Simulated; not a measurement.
# Al4C3, PBE: a self-consistent calculation at fixed positions

Program: an electronic-structure code (development build), plane waves with its own PAW datasets. The cell matches entry 1540874 of the Crystallography Open Database, at 0.990 times its volume per atom.

## Input

Lengths are in Å, energies in eV and positions fractional. Keys for the starting density, mixing and convergence are left out.

```yaml
crystal:
  lattice:
    - [3.318116, 0.0, 0.0]
    - [-1.659058, 2.873574, 0.0]
    - [-1.659058, 0.957858, 8.299445]
  atoms:
    - { symbol: Al, position: [0.128, 0.872, 0.384] }
    - { symbol: Al, position: [0.872, 0.128, 0.616] }
    - { symbol: C, position: [0.217, 0.783, 0.651] }
    - { symbol: C, position: [0.783, 0.217, 0.349] }
    - { symbol: Al, position: [0.293, 0.707, 0.879] }
    - { symbol: Al, position: [0.707, 0.293, 0.121] }
    - { symbol: C, position: [0.0, 0.0, 0.0] }
kpoints:
  mp_grid: { grid: [6, 6, 2], shift: [0.0, 0.0, 0.5] }
magnetization:
  spin_polarized: false
scf:
  occupations: { method: fermi_dirac }
  lower_state_search: "off"
hamiltonian:
  pseudopotentials: { kind: paw }
  xc: pbe
basis:
  ecutwfc: 420
```

## Result

- Free energy: -2903.3874 eV per cell, -414.7696 eV per atom (its zero depends on the PAW datasets)
- Energy extrapolated to zero smearing: -2903.3874 eV per cell
- Valence electrons: 24
- k-points at the start of the run: 21
- Spin: not polarised

Electrons near each atom are the smooth valence density's integral over a sphere (radii in Å: Al 1.40, C 1.06). The spheres may overlap, only waves up to 11 Å⁻¹ are summed, and the values aren't ionic charges.

| Atom | Electrons |
|---|---|
| Al 1 | 3.12 |
| Al 2 | 3.12 |
| C 3 | 4.18 |
| C 4 | 4.18 |
| Al 5 | 2.74 |
| Al 6 | 2.74 |
| C 7 | 3.88 |

Long-wave Fourier components of the smooth valence density, as its integral over the cell times exp(-iG·r), in electrons:

| h k l | d, Å | Re | Im |
|---|---|---|---|
| 0 0 1 | 8.299 | -0.83 | 0.00 |
| 0 0 2 | 4.150 | 1.40 | 0.00 |
| 0 1 0 | 2.855 | 3.75 | 0.00 |
| 1 0 0 | 2.855 | 3.75 | 0.00 |
| 1 -1 -1 | 2.855 | 3.75 | 0.00 |
| 0 1 1 | 2.800 | -2.72 | 0.00 |
| 1 0 -1 | 2.800 | -2.72 | 0.00 |
| 1 -1 0 | 2.800 | -2.72 | 0.00 |
| 0 0 3 | 2.767 | 6.91 | 0.00 |
| 0 1 -1 | 2.609 | 4.81 | 0.00 |
| 1 0 1 | 2.609 | 4.81 | 0.00 |
| 1 -1 -2 | 2.609 | 4.82 | 0.00 |
| 0 1 2 | 2.489 | 4.91 | 0.00 |
| 1 0 -2 | 2.489 | 4.91 | 0.00 |

This state isn't known to be the ground state.
